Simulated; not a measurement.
# O2H2Li2, a composed functional: a self-consistent calculation at fixed positions

Program: an electronic-structure code (development build), plane waves with its own PAW datasets. The cell matches entry 9008958 of the Crystallography Open Database, at 0.983 times its volume per atom.

## Input

Lengths are in Å, energies in eV and positions fractional. Keys for the starting density, mixing and convergence are left out.

```yaml
crystal:
  lattice:
    - [3.526097, 0.0, 0.0]
    - [0.0, 3.526097, 0.0]
    - [0.0, 0.0, 4.309674]
  atoms:
    - { symbol: O, position: [0.0, 0.5, 0.1941] }
    - { symbol: O, position: [0.5, 0.0, 0.8059] }
    - { symbol: H, position: [0.0, 0.5, 0.4072] }
    - { symbol: H, position: [0.5, 0.0, 0.5928] }
    - { symbol: Li, position: [0.0, 0.0, 0.0] }
    - { symbol: Li, position: [0.5, 0.5, 0.0] }
kpoints:
  mp_grid: { grid: [5, 5, 4], shift: [0.5, 0.5, 0.5] }
magnetization:
  spin_polarized: false
scf:
  occupations: { method: fermi_dirac }
  lower_state_search: "off"
hamiltonian:
  pseudopotentials: { kind: paw }
  xc: { exchange: r2scan, correlation: pbe }
basis:
  ecutwfc: 500
```

## Result

- Free energy: -1584.1095 eV per cell, -264.0183 eV per atom (its zero depends on the PAW datasets)
- Energy extrapolated to zero smearing: -1584.1095 eV per cell
- Valence electrons: 20
- k-points at the start of the run: 12
- Spin: not polarised

Electrons near each atom are the smooth valence density's integral over a sphere (radii in Å: O 0.95, H 0.66, Li 1.40). The spheres may overlap, only waves up to 11 Å⁻¹ are summed, and the values aren't ionic charges.

| Atom | Electrons |
|---|---|
| O 1 | 5.97 |
| O 2 | 5.97 |
| H 3 | 1.20 |
| H 4 | 1.20 |
| Li 5 | 3.79 |
| Li 6 | 3.79 |

Long-wave Fourier components of the smooth valence density, as its integral over the cell times exp(-iG·r), in electrons:

| h k l | d, Å | Re | Im |
|---|---|---|---|
| 0 0 1 | 4.310 | 7.14 | 0.00 |
| 0 1 1 | 2.729 | 0.00 | 8.73 |
| 0 1 -1 | 2.729 | 0.00 | -8.73 |
| 1 0 1 | 2.729 | 0.00 | -8.73 |
| 1 0 -1 | 2.729 | 0.00 | 8.73 |
| 1 1 0 | 2.493 | -5.32 | 0.00 |
| 1 -1 0 | 2.493 | -5.32 | 0.00 |
| 1 1 1 | 2.158 | 1.44 | 0.00 |
| 1 1 -1 | 2.158 | 1.44 | 0.00 |
| 1 -1 1 | 2.158 | 1.44 | 0.00 |
| 1 -1 -1 | 2.158 | 1.44 | 0.00 |
| 0 0 2 | 2.155 | -1.82 | 0.00 |
| 0 1 2 | 1.839 | 0.00 | 2.95 |
| 0 1 -2 | 1.839 | 0.00 | -2.95 |

This state isn't known to be the ground state.
